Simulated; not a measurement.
# Ti2Si2Sb2, HSE06: a self-consistent calculation at fixed positions

Program: an electronic-structure code (development build), plane waves with its own PAW datasets. The cell is a known structure type with other elements put in, then strained and with its atoms displaced. It was generated, and needn't be a real material.

## Input

Lengths are in Å, energies in eV and positions fractional. Keys for the starting density, mixing and convergence are left out.

```yaml
crystal:
  lattice:
    - [3.549511, 0.01626, -0.035294]
    - [0.01626, 3.603029, 0.091634]
    - [-0.078302, 0.2033, 8.065139]
  atoms:
    - { symbol: Ti, position: [0.253985, 0.249136, 0.251281] }
    - { symbol: Ti, position: [0.74678, 0.757875, 0.757668] }
    - { symbol: Si, position: [0.741754, 0.243534, 0.004984] }
    - { symbol: Si, position: [0.242649, 0.743888, 0.998031] }
    - { symbol: Sb, position: [0.256176, 0.252401, 0.611582] }
    - { symbol: Sb, position: [0.744695, 0.749209, 0.384456] }
kpoints:
  mp_grid: { grid: [3, 3, 1], shift: [0, 0, 0] }
magnetization:
  spin_polarized: false
scf:
  occupations: { method: fermi_dirac }
hamiltonian:
  pseudopotentials: { kind: paw }
  xc: hse06
basis:
  ecutwfc: 420
```

## Result

The hybrid ran on the mesh above. Its free energy and density were then corrected to a 5×5×3 mesh, by adding the change that a PBE run showed between the two meshes.

- Free energy: -19250.9860 eV per cell, -3208.4977 eV per atom (its zero depends on the PAW datasets)
- Valence electrons: 62
- k-points at the start of the run: 5
- Spin: not polarised

Electrons near each atom are the smooth valence density's integral over a sphere (radii in Å: Ti 1.40, Si 1.40, Sb 1.40). The spheres may overlap, only waves up to 11 Å⁻¹ are summed, and the values aren't ionic charges.

| Atom | Electrons |
|---|---|
| Ti 1 | 11.08 |
| Ti 2 | 11.04 |
| Si 3 | 3.58 |
| Si 4 | 3.58 |
| Sb 5 | 13.32 |
| Sb 6 | 13.34 |

Long-wave Fourier components of the smooth valence density, as its integral over the cell times exp(-iG·r), in electrons:

| h k l | d, Å | Re | Im |
|---|---|---|---|
| 0 0 1 | 8.056 | -13.6 | -0.34 |
| 0 0 2 | 4.028 | -10.7 | 1.02 |
| 0 1 0 | 3.599 | 0.25 | -0.01 |
| 1 0 0 | 3.549 | -1.12 | -0.01 |
| 0 1 1 | 3.350 | -3.07 | 0.90 |
| 1 0 -1 | 3.272 | 3.54 | 0.58 |
| 0 1 -1 | 3.226 | 3.25 | 0.31 |
| 1 0 1 | 3.224 | -2.47 | 0.61 |
| 0 1 2 | 2.754 | -17.4 | -0.24 |
| 1 0 -2 | 2.690 | 16.7 | -0.40 |
| 0 0 3 | 2.685 | 9.24 | 0.37 |
| 1 0 2 | 2.637 | -15.9 | -0.31 |
| 0 1 -2 | 2.619 | 15.8 | -0.46 |
| 1 1 0 | 2.540 | -26.5 | 0.54 |

This state isn't known to be the ground state.
